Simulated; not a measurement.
# Zn6Br4, PBE: a self-consistent calculation at fixed positions

Program: an electronic-structure code (development build), plane waves with its own PAW datasets. The cell is a slab in vacuum. It was generated, and needn't be a real material.

## Input

Lengths are in Å, energies in eV and positions fractional. Keys for the starting density, mixing and convergence are left out.

```yaml
crystal:
  lattice:
    - [6.007601, 0.0, 0.0]
    - [0.095772, 5.985329, 0.0]
    - [0.0, 0.0, 20.82563171]
  atoms:
    - { symbol: Zn, position: [0.507352, 0.988566, 0.53301501] }
    - { symbol: Zn, position: [0.979432, 0.991833, 0.54067736] }
    - { symbol: Zn, position: [0.479845, 0.495106, 0.3972027] }
    - { symbol: Zn, position: [0.485825, 0.00768, 0.39052787] }
    - { symbol: Zn, position: [0.010866, 0.48715, 0.39281536] }
    - { symbol: Zn, position: [0.991282, 0.486365, 0.52967406] }
    - { symbol: Br, position: [0.225901, 0.254064, 0.45733817] }
    - { symbol: Br, position: [0.749616, 0.258601, 0.60947213] }
    - { symbol: Br, position: [0.265326, 0.761443, 0.6091856] }
    - { symbol: Br, position: [0.758974, 0.751312, 0.46285748] }
kpoints:
  mp_grid: { grid: [3, 3, 1], shift: [0.5, 0.0, 0.0] }
magnetization:
  spin_polarized: false
scf:
  occupations: { method: fermi_dirac }
hamiltonian:
  pseudopotentials: { kind: paw }
  xc: pbe
basis:
  ecutwfc: 420
```

## Result

- Free energy: -31043.4900 eV per cell, -3104.3490 eV per atom (its zero depends on the PAW datasets)
- Energy extrapolated to zero smearing: -31043.4045 eV per cell
- Valence electrons: 100
- k-points at the start of the run: 5
- Spin: not polarised

Electrons near each atom are the smooth valence density's integral over a sphere (radii in Å: Zn 1.40, Br 1.40). The spheres may overlap, only waves up to 11 Å⁻¹ are summed, and the values aren't ionic charges.

| Atom | Electrons |
|---|---|
| Zn 1 | 11.14 |
| Zn 2 | 11.17 |
| Zn 3 | 11.08 |
| Zn 4 | 11.03 |
| Zn 5 | 11.20 |
| Zn 6 | 11.17 |
| Br 7 | 6.30 |
| Br 8 | 6.08 |
| Br 9 | 6.05 |
| Br 10 | 6.24 |

Long-wave Fourier components of the smooth valence density, as its integral over the cell times exp(-iG·r), in electrons:

| h k l | d, Å | Re | Im |
|---|---|---|---|
| 0 0 1 | 20.826 | -86.6 | -9.16 |
| 0 0 2 | 10.413 | 53.1 | 12.7 |
| 0 0 3 | 6.942 | -15.1 | -7.68 |
| 1 0 0 | 6.007 | 0.51 | -0.51 |
| 0 1 0 | 5.985 | -0.02 | -1.29 |
| 1 0 1 | 5.771 | -5.11 | 8.22 |
| 1 0 -1 | 5.771 | 0.07 | -8.44 |
| 0 1 1 | 5.753 | -2.98 | 10.2 |
| 0 1 -1 | 5.753 | -0.31 | -8.43 |
| 0 0 4 | 5.206 | -11.9 | -4.92 |
| 1 0 2 | 5.203 | 11.6 | -12.0 |
| 1 0 -2 | 5.203 | 3.21 | 15.3 |
| 0 1 2 | 5.189 | 7.87 | -15.4 |
| 0 1 -2 | 5.189 | 3.61 | 15.7 |

This state isn't known to be the ground state.
